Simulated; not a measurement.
# EuAg4Sb2, PBE: a self-consistent calculation at fixed positions

Program: an electronic-structure code (development build), plane waves with its own PAW datasets. The cell matches entry 1562971 of the Crystallography Open Database, at 0.973 times its volume per atom.

## Input

Lengths are in Å, energies in eV and positions fractional. Keys for the starting density, mixing and convergence are left out.

```yaml
crystal:
  lattice:
    - [2.34085636, 1.3514916, 8.15617408]
    - [-2.34085636, 1.3514916, 8.15617408]
    - [0.0, -2.70298321, 8.15617408]
  atoms:
    - { symbol: Eu, position: [0.0, 0.0, 0.0] }
    - { symbol: Ag, position: [0.14196, 0.14196, 0.14196] }
    - { symbol: Ag, position: [0.85804, 0.85804, 0.85804] }
    - { symbol: Ag, position: [0.43411, 0.43411, 0.43411] }
    - { symbol: Ag, position: [0.56589, 0.56589, 0.56589] }
    - { symbol: Sb, position: [0.25634, 0.25634, 0.25634] }
    - { symbol: Sb, position: [0.74366, 0.74366, 0.74366] }
kpoints:
  mp_grid: { grid: [5, 5, 5], shift: [0.0, 0.0, 0.0] }
magnetization:
  spin_polarized: true
scf:
  occupations: { method: cold, width: 0.058 }
hamiltonian:
  pseudopotentials: { kind: paw }
  xc: pbe
basis:
  ecutwfc: 420
```

## Result

- Free energy: -52099.7861 eV per cell, -7442.8266 eV per atom (its zero depends on the PAW datasets)
- Energy extrapolated to zero smearing: -52099.7862 eV per cell
- Valence electrons: 123
- k-points at the start of the run: 19
- Spin: collinear
- Total spin moment of the cell: about 7.0 μB

Electrons near each atom are the smooth valence density's integral over a sphere (radii in Å: Eu 1.40, Ag 1.40, Sb 1.40). The spheres may overlap, only waves up to 11 Å⁻¹ are summed, and the values aren't ionic charges. The spin moments are the program's own, from other spheres that don't overlap.

| Atom | Electrons | Spin moment, μB |
|---|---|---|
| Eu 1 | 14.80 | 6.81 |
| Ag 2 | 18.08 | 0.00 |
| Ag 3 | 18.08 | 0.00 |
| Ag 4 | 18.13 | 0.00 |
| Ag 5 | 18.13 | 0.00 |
| Sb 6 | 13.22 | -0.02 |
| Sb 7 | 13.22 | -0.02 |

Long-wave Fourier components of the smooth valence density, as its integral over the cell times exp(-iG·r), in electrons:

| h k l | d, Å | Re | Im |
|---|---|---|---|
| 1 1 1 | 8.156 | -24.7 | 0.00 |
| 2 2 2 | 4.078 | -15.1 | 0.00 |
| 0 0 1 | 4.000 | 2.48 | 0.00 |
| 0 1 0 | 4.000 | 2.48 | 0.00 |
| 1 0 0 | 4.000 | 2.48 | 0.00 |
| 1 1 0 | 3.849 | 4.09 | 0.00 |
| 1 0 1 | 3.849 | 4.09 | 0.00 |
| 0 1 1 | 3.849 | 4.09 | 0.00 |
| 2 1 1 | 3.380 | 2.70 | 0.00 |
| 1 1 2 | 3.380 | 2.70 | 0.00 |
| 1 2 1 | 3.380 | 2.70 | 0.00 |
| 2 2 1 | 3.122 | 12.3 | 0.00 |
| 2 1 2 | 3.122 | 12.3 | 0.00 |
| 1 2 2 | 3.122 | 12.3 | 0.00 |

This state isn't known to be the ground state.
